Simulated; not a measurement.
# GaN, r2SCAN: a self-consistent calculation at fixed positions

Program: an electronic-structure code (development build), plane waves with its own PAW datasets. The system is an isolated atom, molecule or cluster in a periodic box.

## Input

Lengths are in Å, energies in eV and positions fractional. Keys for the starting density, mixing and convergence are left out.

```yaml
crystal:
  lattice:
    - [13.247739, 0.0, 0.0]
    - [0.0, 9.732557, 0.0]
    - [0.0, 0.0, 11.414857]
  atoms:
    - { symbol: Ga, position: [0.874316, 0.778149, 0.869772] }
    - { symbol: "N", position: [0.016684, 0.81808, 0.965845] }
kpoints:
  mp_grid: { grid: [1, 1, 1], shift: [0.0, 0.0, 0.0] }
magnetization:
  spin_polarized: false
scf:
  occupations: { method: fermi_dirac }
  lower_state_search: "off"
hamiltonian:
  pseudopotentials: { kind: paw }
  xc: r2scan
basis:
  ecutwfc: 500
```

## Result

- Free energy: -4167.7203 eV per cell, -2083.8602 eV per atom (its zero depends on the PAW datasets)
- Energy extrapolated to zero smearing: -4167.5341 eV per cell
- Valence electrons: 18
- k-points at the start of the run: 1
- Spin: not polarised

Electrons near each atom are the smooth valence density's integral over a sphere (radii in Å: Ga 1.40, N 1.02). The spheres may overlap, only waves up to 11 Å⁻¹ are summed, and the values aren't ionic charges.

| Atom | Electrons |
|---|---|
| Ga 1 | 11.55 |
| N 2 | 4.23 |

Long-wave Fourier components of the smooth valence density, as its integral over the cell times exp(-iG·r), in electrons:

| h k l | d, Å | Re | Im |
|---|---|---|---|
| 1 0 0 | 13.248 | 13.8 | 8.24 |
| 0 0 1 | 11.415 | 13.4 | 10.1 |
| 0 1 0 | 9.733 | 4.24 | 16.6 |
| 1 0 1 | 8.648 | 4.47 | 12.5 |
| 1 0 -1 | 8.648 | 16.8 | -1.90 |
| 1 1 0 | 7.843 | -4.35 | 13.9 |
| 1 -1 0 | 7.843 | 11.4 | -11.4 |
| 0 1 1 | 7.406 | -6.05 | 14.2 |
| 0 1 -1 | 7.406 | 12.9 | 10.3 |
| 2 0 0 | 6.624 | 4.50 | 10.5 |
| 1 1 1 | 6.464 | -9.91 | 6.05 |
| 1 1 -1 | 6.464 | 5.58 | 14.8 |
| 1 -1 1 | 6.464 | 13.7 | -1.58 |
| 1 -1 -1 | 6.464 | 2.23 | -16.2 |

This state isn't known to be the ground state.
